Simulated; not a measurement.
# S6P2Be2, RPBE: a self-consistent calculation at fixed positions

Program: an electronic-structure code (development build), plane waves with its own PAW datasets. The cell is a known structure type with other elements put in, at an estimated volume. It was generated, and needn't be a real material.

## Input

Lengths are in Å, energies in eV and positions fractional. Keys for the starting density, mixing and convergence are left out.

```yaml
crystal:
  lattice:
    - [0.0, 6.419323, 0.0]
    - [3.693998, -3.209661, 4.200223]
    - [3.693998, 3.209661, -4.200223]
  atoms:
    - { symbol: S, position: [0.5, 0.3051, 0.3051] }
    - { symbol: S, position: [0.5, 0.6949, 0.6949] }
    - { symbol: P, position: [0.3372, 0.3372, 0.6628] }
    - { symbol: P, position: [0.6628, 0.6628, 0.3372] }
    - { symbol: Be, position: [0.0, 0.7351, 0.7351] }
    - { symbol: Be, position: [0.0, 0.2649, 0.2649] }
    - { symbol: S, position: [0.4647, 0.222, 0.778] }
    - { symbol: S, position: [0.9793, 0.222, 0.778] }
    - { symbol: S, position: [0.5353, 0.778, 0.222] }
    - { symbol: S, position: [0.0207, 0.778, 0.222] }
kpoints:
  mp_grid: { grid: [4, 3, 3], shift: [0.5, 0.5, 0.5] }
magnetization:
  spin_polarized: false
scf:
  occupations: { method: fermi_dirac, width: 0.0569 }
  lower_state_search: "off"
hamiltonian:
  pseudopotentials: { kind: paw }
  xc: rpbe
basis:
  ecutwfc: 420
```

## Result

- Free energy: -7131.1816 eV per cell, -713.1182 eV per atom (its zero depends on the PAW datasets)
- Energy extrapolated to zero smearing: -7131.1624 eV per cell
- Valence electrons: 50
- k-points at the start of the run: 12
- Spin: not polarised

Electrons near each atom are the smooth valence density's integral over a sphere (radii in Å: S 1.32, P 1.39, Be 1.31). The spheres may overlap, only waves up to 11 Å⁻¹ are summed, and the values aren't ionic charges.

| Atom | Electrons |
|---|---|
| S 1 | 5.82 |
| S 2 | 5.82 |
| P 3 | 6.67 |
| P 4 | 6.67 |
| Be 5 | 0.91 |
| Be 6 | 0.91 |
| S 7 | 5.65 |
| S 8 | 5.65 |
| S 9 | 5.65 |
| S 10 | 5.65 |

Long-wave Fourier components of the smooth valence density, as its integral over the cell times exp(-iG·r), in electrons:

| h k l | d, Å | Re | Im |
|---|---|---|---|
| 0 0 1 | 5.548 | -3.89 | 0.00 |
| 0 1 0 | 5.548 | -3.89 | 0.00 |
| 1 0 0 | 5.101 | -10.0 | 0.00 |
| 1 -1 1 | 5.101 | -10.0 | 0.00 |
| 1 0 1 | 4.846 | 10.1 | 0.00 |
| 1 -1 0 | 4.846 | 10.1 | 0.00 |
| 0 1 -1 | 4.200 | -8.03 | 0.00 |
| 0 1 1 | 3.694 | 12.4 | 0.00 |
| 2 -1 1 | 3.210 | -1.58 | 0.00 |
| 1 0 -1 | 3.174 | -0.44 | 0.00 |
| 1 1 0 | 3.174 | -0.44 | 0.00 |
| 1 -1 2 | 3.174 | -0.43 | 0.00 |
| 1 -2 1 | 3.174 | -0.43 | 0.00 |
| 1 0 2 | 2.992 | 1.77 | 0.00 |

This state isn't known to be the ground state.
